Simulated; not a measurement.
# P4Co8, PBE: a self-consistent calculation at fixed positions

Program: an electronic-structure code (development build), plane waves with its own PAW datasets. The cell matches entry 9009202 of the Crystallography Open Database, at 0.998 times its volume per atom.

## Input

Lengths are in Å, energies in eV and positions fractional. Keys for the starting density, mixing and convergence are left out.

```yaml
crystal:
  lattice:
    - [6.604243, 0.0, 0.0]
    - [0.0, 5.64279, 0.0]
    - [0.0, 0.0, 3.511003]
  atoms:
    - { symbol: P, position: [0.1249, 0.2461, 0.25] }
    - { symbol: P, position: [0.8751, 0.7539, 0.75] }
    - { symbol: P, position: [0.6249, 0.2539, 0.75] }
    - { symbol: P, position: [0.3751, 0.7461, 0.25] }
    - { symbol: Co, position: [0.0647, 0.856, 0.25] }
    - { symbol: Co, position: [0.9353, 0.144, 0.75] }
    - { symbol: Co, position: [0.5647, 0.644, 0.75] }
    - { symbol: Co, position: [0.4353, 0.356, 0.25] }
    - { symbol: Co, position: [0.8343, 0.4685, 0.25] }
    - { symbol: Co, position: [0.1657, 0.5315, 0.75] }
    - { symbol: Co, position: [0.3343, 0.0315, 0.75] }
    - { symbol: Co, position: [0.6657, 0.9685, 0.25] }
kpoints:
  mp_grid: { grid: [3, 3, 5], shift: [0.5, 0.5, 0.0] }
magnetization:
  spin_polarized: false
scf:
  occupations: { method: fermi_dirac }
  lower_state_search: "off"
hamiltonian:
  pseudopotentials: { kind: paw }
  xc: pbe
basis:
  ecutwfc: 420
```

## Result

- Free energy: -44038.3029 eV per cell, -3669.8586 eV per atom (its zero depends on the PAW datasets)
- Energy extrapolated to zero smearing: -44038.0738 eV per cell
- Valence electrons: 156
- k-points at the start of the run: 12
- Spin: not polarised

Electrons near each atom are the smooth valence density's integral over a sphere (radii in Å: P 1.39, Co 1.39). The spheres may overlap, only waves up to 11 Å⁻¹ are summed, and the values aren't ionic charges.

| Atom | Electrons |
|---|---|
| P 1 | 5.42 |
| P 2 | 5.42 |
| P 3 | 5.42 |
| P 4 | 5.42 |
| Co 5 | 17.57 |
| Co 6 | 17.57 |
| Co 7 | 17.57 |
| Co 8 | 17.57 |
| Co 9 | 16.99 |
| Co 10 | 16.99 |
| Co 11 | 16.99 |
| Co 12 | 16.99 |

Long-wave Fourier components of the smooth valence density, as its integral over the cell times exp(-iG·r), in electrons:

| h k l | d, Å | Re | Im |
|---|---|---|---|
| 1 1 0 | 4.290 | 4.42 | 0.00 |
| 1 -1 0 | 4.290 | 4.42 | 0.00 |
| 2 0 0 | 3.302 | 10.6 | 0.00 |
| 1 0 1 | 3.100 | 18.6 | 0.00 |
| 1 0 -1 | 3.100 | -18.6 | 0.00 |
| 2 1 0 | 2.850 | 30.3 | 0.00 |
| 2 -1 0 | 2.850 | -30.3 | 0.00 |
| 0 2 0 | 2.821 | 27.5 | 0.00 |
| 1 1 1 | 2.717 | 25.9 | 0.00 |
| 1 1 -1 | 2.717 | -25.9 | 0.00 |
| 1 -1 1 | 2.717 | -25.9 | 0.00 |
| 1 -1 -1 | 2.717 | 25.9 | 0.00 |
| 1 2 0 | 2.595 | 2.29 | 0.00 |
| 1 -2 0 | 2.595 | -2.29 | 0.00 |

This state isn't known to be the ground state.
